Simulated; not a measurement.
# Au2Y2O4Pt, PBE: a self-consistent calculation at fixed positions

Program: an electronic-structure code (development build), plane waves with its own PAW datasets. The cell is a crystal's, with a point defect. It was generated, and needn't be a real material.

## Input

Lengths are in Å, energies in eV and positions fractional. Keys for the starting density, mixing and convergence are left out.

```yaml
crystal:
  lattice:
    - [1.861521, 3.153198, -0.022098]
    - [-1.82522, 3.132239, -0.038375]
    - [0.056271, -0.120704, 12.515829]
  atoms:
    - { symbol: Au, position: [0.337563, 0.340081, 0.250449] }
    - { symbol: Au, position: [0.685244, 0.658074, 0.747733] }
    - { symbol: "Y", position: [0.008585, 0.99306, 0.999477] }
    - { symbol: "Y", position: [0.011376, 0.99459, 0.49891] }
    - { symbol: O, position: [0.337167, 0.332107, 0.080824] }
    - { symbol: O, position: [0.652332, 0.684523, 0.582778] }
    - { symbol: O, position: [0.328321, 0.346036, 0.420937] }
    - { symbol: O, position: [0.661709, 0.655121, 0.920223] }
    - { symbol: Pt, position: [0.332963, 0.374868, 0.67739] }
kpoints:
  mp_grid: { grid: [6, 6, 2], shift: [0.0, 0.5, 0.5] }
magnetization:
  spin_polarized: false
scf:
  occupations: { method: fermi_dirac }
  lower_state_search: "off"
hamiltonian:
  pseudopotentials: { kind: paw }
  xc: pbe
basis:
  ecutwfc: 420
```

## Result

- Free energy: -48789.6512 eV per cell, -5421.0724 eV per atom (its zero depends on the PAW datasets)
- Energy extrapolated to zero smearing: -48789.6175 eV per cell
- Valence electrons: 102
- k-points at the start of the run: 36
- Spin: not polarised

Electrons near each atom are the smooth valence density's integral over a sphere (radii in Å: Au 1.40, Y 1.40, O 0.95, Pt 1.40). The spheres may overlap, only waves up to 11 Å⁻¹ are summed, and the values aren't ionic charges.

| Atom | Electrons |
|---|---|
| Au 1 | 17.73 |
| Au 2 | 18.73 |
| Y 3 | 8.89 |
| Y 4 | 9.00 |
| O 5 | 5.66 |
| O 6 | 5.70 |
| O 7 | 5.67 |
| O 8 | 5.66 |
| Pt 9 | 17.83 |

Long-wave Fourier components of the smooth valence density, as its integral over the cell times exp(-iG·r), in electrons:

| h k l | d, Å | Re | Im |
|---|---|---|---|
| 0 0 1 | 12.514 | -7.97 | 15.7 |
| 0 0 2 | 6.257 | -13.7 | -12.9 |
| 0 0 3 | 4.171 | 14.3 | -2.78 |
| 1 0 0 | 3.196 | -15.6 | -10.3 |
| 0 1 0 | 3.164 | -19.6 | -7.61 |
| 1 1 0 | 3.142 | -12.6 | 11.6 |
| 0 0 4 | 3.128 | 24.8 | 12.0 |
| 1 0 -1 | 3.098 | 22.4 | 8.37 |
| 1 0 1 | 3.095 | -17.5 | 0.90 |
| 0 1 -1 | 3.080 | 23.7 | 9.96 |
| 1 1 -1 | 3.062 | -16.9 | -0.97 |
| 0 1 1 | 3.055 | -17.2 | -3.97 |
| 1 1 1 | 3.034 | 20.1 | -8.75 |
| 1 0 -2 | 2.848 | 25.3 | -0.71 |

This state isn't known to be the ground state.
